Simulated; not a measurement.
# Rh4Re2, a composed functional: a self-consistent calculation at fixed positions

Program: an electronic-structure code (development build), plane waves with its own PAW datasets. The cell is a known structure type with other elements put in, at an estimated volume. It was generated, and needn't be a real material.

## Input

Lengths are in Å, energies in eV and positions fractional. Keys for the starting density, mixing and convergence are left out.

```yaml
crystal:
  lattice:
    - [0.0, 3.43606263, 3.43606263]
    - [3.43606263, 0.0, 3.43606263]
    - [3.43606263, 3.43606263, 0.0]
  atoms:
    - { symbol: Rh, position: [0.625, 0.625, 0.625], spin: 1.0 }
    - { symbol: Rh, position: [0.125, 0.625, 0.625], spin: 1.0 }
    - { symbol: Rh, position: [0.625, 0.625, 0.125], spin: 1.0 }
    - { symbol: Rh, position: [0.625, 0.125, 0.625], spin: 1.0 }
    - { symbol: Re, position: [0.0, 0.0, 0.0], spin: 2.0 }
    - { symbol: Re, position: [0.25, 0.25, 0.25], spin: 2.0 }
kpoints:
  mp_grid: { grid: [3, 3, 3], shift: [0, 0, 0] }
magnetization:
  spin_polarized: true
scf:
  occupations: { method: cold, width: 0.0123 }
hamiltonian:
  pseudopotentials: { kind: paw }
  xc:
    exchange: pbe
    correlation: pbe
    exx: { coeff: 0.115, omega: 0.335 }
basis:
  ecutwfc: 420
```

## Result

The hybrid ran on the mesh above. Its free energy and density were then corrected to a 5×5×5 mesh, by adding the change that a PBE run showed between the two meshes.

- Free energy: -47349.1044 eV per cell, -7891.5174 eV per atom (its zero depends on the PAW datasets)
- Valence electrons: 98
- k-points at the start of the run: 4
- Spin: collinear, with every site's spin moment under 0.01 μB

Electrons near each atom are the smooth valence density's integral over a sphere (radii in Å: Rh 1.40, Re 1.40). The spheres may overlap, only waves up to 11 Å⁻¹ are summed, and the values aren't ionic charges.

| Atom | Electrons |
|---|---|
| Rh 1 | 17.05 |
| Rh 2 | 17.05 |
| Rh 3 | 17.05 |
| Rh 4 | 17.05 |
| Re 5 | 13.48 |
| Re 6 | 13.48 |

Long-wave Fourier components of the smooth valence density, as its integral over the cell times exp(-iG·r), in electrons:

| h k l | d, Å | Re | Im |
|---|---|---|---|
| 0 0 1 | 3.968 | -7.79 | 7.79 |
| 0 1 0 | 3.968 | -7.79 | 7.79 |
| 1 0 0 | 3.968 | -7.79 | 7.79 |
| 1 1 1 | 3.968 | -7.79 | -7.79 |
| 0 1 -1 | 2.430 | 12.4 | 0.00 |
| 1 0 -1 | 2.430 | 12.4 | 0.00 |
| 1 1 2 | 2.430 | 12.4 | 0.00 |
| 1 2 1 | 2.430 | 12.4 | 0.00 |
| 1 -1 0 | 2.430 | 12.4 | 0.00 |
| 2 1 1 | 2.430 | 12.4 | 0.00 |
| 0 1 2 | 2.072 | 14.7 | 14.7 |
| 0 2 1 | 2.072 | 14.7 | 14.7 |
| 1 0 2 | 2.072 | 14.7 | 14.7 |
| 1 1 -1 | 2.072 | 14.7 | -14.7 |

This state isn't known to be the ground state.
